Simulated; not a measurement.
# F6KRb2Bi, r2SCAN: a self-consistent calculation at fixed positions

Program: an electronic-structure code (development build), plane waves with its own PAW datasets. The cell is a known structure type with other elements put in, at an estimated volume, with no exact symmetry. It was generated, and needn't be a real material.

## Input

Lengths are in Å, energies in eV and positions fractional. Keys for the starting density, mixing and convergence are left out.

```yaml
crystal:
  lattice:
    - [-0.11367369, 4.80204919, 4.76483579]
    - [4.70469919, -0.05241419, 4.70357629]
    - [4.69268854, 4.72877903, -0.04040354]
  atoms:
    - { symbol: F, position: [0.764108, 0.217849, 0.25974] }
    - { symbol: F, position: [0.27318, 0.749022, 0.225774] }
    - { symbol: F, position: [0.246459, 0.733682, 0.769769] }
    - { symbol: F, position: [0.772243, 0.27196, 0.735261] }
    - { symbol: F, position: [0.221905, 0.241828, 0.769459] }
    - { symbol: F, position: [0.766125, 0.771517, 0.233851] }
    - { symbol: K, position: [0.471572, 0.517892, 0.470634] }
    - { symbol: Rb, position: [0.271195, 0.247837, 0.243982] }
    - { symbol: Rb, position: [0.75802, 0.748124, 0.724524] }
    - { symbol: Bi, position: [0.997842, 0.981903, 0.019262] }
kpoints:
  mp_grid: { grid: [3, 3, 4], shift: [0.5, 0.5, 0.5] }
magnetization:
  spin_polarized: false
scf:
  occupations: { method: fermi_dirac }
  lower_state_search: "off"
hamiltonian:
  pseudopotentials: { kind: paw }
  xc: r2scan
basis:
  ecutwfc: 500
```

## Result

- Free energy: -25377.8663 eV per cell, -2537.7866 eV per atom (its zero depends on the PAW datasets)
- Energy extrapolated to zero smearing: -25377.8663 eV per cell
- Valence electrons: 84
- k-points at the start of the run: 18
- Spin: not polarised

Electrons near each atom are the smooth valence density's integral over a sphere (radii in Å: F 0.96, K 1.40, Rb 1.40, Bi 1.40). The spheres may overlap, only waves up to 11 Å⁻¹ are summed, and the values aren't ionic charges.

| Atom | Electrons |
|---|---|
| F 1 | 6.71 |
| F 2 | 6.73 |
| F 3 | 6.69 |
| F 4 | 6.67 |
| F 5 | 6.70 |
| F 6 | 6.74 |
| K 7 | 8.02 |
| Rb 8 | 7.42 |
| Rb 9 | 7.43 |
| Bi 10 | 12.57 |

Long-wave Fourier components of the smooth valence density, as its integral over the cell times exp(-iG·r), in electrons:

| h k l | d, Å | Re | Im |
|---|---|---|---|
| 1 0 0 | 5.600 | 6.55 | -1.06 |
| 0 1 0 | 5.505 | 5.29 | 2.15 |
| 0 0 1 | 5.487 | 5.91 | -2.65 |
| 1 1 1 | 5.425 | 9.21 | -1.79 |
| 1 0 1 | 4.790 | 17.8 | 0.12 |
| 1 1 0 | 4.754 | 18.3 | 1.69 |
| 0 1 1 | 4.753 | 18.4 | -1.70 |
| 1 -1 0 | 3.419 | 12.2 | 3.75 |
| 1 0 -1 | 3.398 | 12.0 | -5.09 |
| 2 1 1 | 3.381 | 12.3 | 4.14 |
| 0 1 -1 | 3.368 | 11.6 | 5.01 |
| 1 1 2 | 3.331 | 11.3 | 2.52 |
| 1 2 1 | 3.326 | 11.9 | -1.10 |
| 2 0 1 | 2.915 | 6.90 | -3.35 |

This state isn't known to be the ground state.
